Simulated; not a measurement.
# CdGeNa2Se4, PBE with spin-orbit coupling: a self-consistent calculation at fixed positions

Program: an electronic-structure code (development build), plane waves with its own PAW datasets. The cell is a known structure type with other elements put in, at an estimated volume. It was generated, and needn't be a real material.

## Input

Lengths are in Å, energies in eV and positions fractional. Keys for the starting density, mixing and convergence are left out.

```yaml
crystal:
  lattice:
    - [4.696181, 4.766508, 0.0]
    - [4.696181, -4.766508, 0.0]
    - [4.703366, 0.0, -4.731365]
  atoms:
    - { symbol: Cd, position: [0.0054, 0.9946, 0.5] }
    - { symbol: Ge, position: [0.25505, 0.74495, 0.0] }
    - { symbol: Na, position: [0.7966, 0.2034, 0.0] }
    - { symbol: Na, position: [0.5373, 0.4627, 0.5] }
    - { symbol: Se, position: [0.6156, 0.8502, 0.9741] }
    - { symbol: Se, position: [0.1498, 0.3844, 0.0259] }
    - { symbol: Se, position: [0.3335, 0.0803, 0.5618] }
    - { symbol: Se, position: [0.9197, 0.6665, 0.4382] }
kpoints:
  mp_grid: { grid: [4, 4, 4], shift: [0.5, 0.5, 0.5] }
magnetization:
  noncollinear: true
  spin_orbit: true
scf:
  occupations: { method: fermi_dirac }
hamiltonian:
  pseudopotentials: { kind: paw_fr }
  xc: pbe
basis:
  ecutwfc: 420
```

## Result

- Free energy: -37407.3323 eV per cell, -4675.9165 eV per atom (its zero depends on the PAW datasets)
- Energy extrapolated to zero smearing: -37407.3323 eV per cell
- Valence electrons: 116
- k-points at the start of the run: 20
- Spin: spinor wavefunctions, with every site's spin moment under 0.01 μB

Electrons near each atom are the smooth valence density's integral over a sphere (radii in Å: Cd 1.40, Ge 1.40, Na 1.40, Se 1.40). The spheres may overlap, only waves up to 11 Å⁻¹ are summed, and the values aren't ionic charges.

| Atom | Electrons |
|---|---|
| Cd 1 | 18.92 |
| Ge 2 | 13.01 |
| Na 3 | 8.26 |
| Na 4 | 8.40 |
| Se 5 | 15.10 |
| Se 6 | 15.10 |
| Se 7 | 15.10 |
| Se 8 | 15.10 |

Long-wave Fourier components of the smooth valence density, as its integral over the cell times exp(-iG·r), in electrons:

| h k l | d, Å | Re | Im |
|---|---|---|---|
| 0 1 1 | 5.466 | -11.0 | 13.2 |
| 1 0 1 | 5.466 | -11.0 | -13.2 |
| 0 1 0 | 5.460 | 14.6 | 10.7 |
| 1 0 0 | 5.460 | 14.6 | -10.7 |
| 1 -1 0 | 4.766 | 7.57 | 0.26 |
| 0 0 1 | 4.731 | -3.50 | 0.00 |
| 1 1 1 | 4.696 | -3.58 | 0.00 |
| 1 -1 1 | 3.358 | -33.8 | 53.2 |
| 1 -1 -1 | 3.358 | -33.8 | 53.2 |
| 2 0 1 | 3.345 | -38.9 | -36.1 |
| 0 2 1 | 3.345 | -38.9 | 36.1 |
| 1 1 2 | 3.336 | -4.40 | 0.00 |
| 1 1 0 | 3.330 | -4.50 | 0.00 |
| 1 -2 -1 | 2.869 | -10.5 | -4.15 |

This state isn't known to be the ground state.
